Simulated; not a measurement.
# Sn4Hf4, a composed functional: a self-consistent calculation at fixed positions

Program: an electronic-structure code (development build), plane waves with its own PAW datasets. The cell is strained, with displaced atoms. It was generated, and needn't be a real material.

## Input

Lengths are in Å, energies in eV and positions fractional. Keys for the starting density, mixing and convergence are left out.

```yaml
crystal:
  lattice:
    - [5.547111, -0.153525, 0.126016]
    - [-0.153525, 5.646686, 0.031802]
    - [0.126016, 0.031802, 5.772373]
  atoms:
    - { symbol: Sn, position: [0.885419, 0.82712, 0.824483] }
    - { symbol: Sn, position: [0.646565, 0.153089, 0.310657] }
    - { symbol: Sn, position: [0.333152, 0.677178, 0.165614] }
    - { symbol: Sn, position: [0.187452, 0.33575, 0.668554] }
    - { symbol: Hf, position: [0.122175, 0.171674, 0.125911] }
    - { symbol: Hf, position: [0.390446, 0.836794, 0.663453] }
    - { symbol: Hf, position: [0.685841, 0.33727, 0.839866] }
    - { symbol: Hf, position: [0.821868, 0.606692, 0.319763] }
kpoints:
  mp_grid: { grid: [3, 3, 3], shift: [0.0, 0.0, 0.5] }
magnetization:
  spin_polarized: false
scf:
  occupations: { method: fermi_dirac, width: 0.0806 }
  lower_state_search: "off"
hamiltonian:
  pseudopotentials: { kind: paw }
  xc: { exchange: b88, correlation: none }
basis:
  ecutwfc: 420
```

## Result

- Free energy: -86437.4638 eV per cell, -10804.6830 eV per atom (its zero depends on the PAW datasets)
- Energy extrapolated to zero smearing: -86437.3949 eV per cell
- Valence electrons: 160
- k-points at the start of the run: 14
- Spin: not polarised

Electrons near each atom are the smooth valence density's integral over a sphere (radii in Å: Sn 1.40, Hf 1.40). The spheres may overlap, only waves up to 11 Å⁻¹ are summed, and the values aren't ionic charges.

| Atom | Electrons |
|---|---|
| Sn 1 | 12.51 |
| Sn 2 | 12.57 |
| Sn 3 | 12.47 |
| Sn 4 | 12.49 |
| Hf 5 | 24.01 |
| Hf 6 | 23.95 |
| Hf 7 | 23.97 |
| Hf 8 | 23.98 |

Long-wave Fourier components of the smooth valence density, as its integral over the cell times exp(-iG·r), in electrons:

| h k l | d, Å | Re | Im |
|---|---|---|---|
| 0 0 1 | 5.768 | 7.95 | 1.62 |
| 0 1 0 | 5.640 | -6.18 | -4.69 |
| 1 0 0 | 5.537 | 0.18 | 7.23 |
| 1 0 1 | 4.087 | 15.7 | -19.5 |
| 1 -1 0 | 4.065 | -7.58 | -11.0 |
| 0 1 1 | 4.059 | 0.84 | -14.6 |
| 0 1 -1 | 4.006 | 4.46 | -26.2 |
| 1 0 -1 | 3.907 | 7.74 | 17.6 |
| 1 1 0 | 3.846 | -0.01 | -30.8 |
| 1 -1 1 | 3.360 | 13.8 | -16.2 |
| 1 -1 -1 | 3.286 | 17.9 | 14.8 |
| 1 1 1 | 3.261 | 15.0 | 15.2 |
| 1 1 -1 | 3.142 | 21.4 | -17.5 |
| 0 0 2 | 2.884 | -44.4 | -5.39 |

This state isn't known to be the ground state.
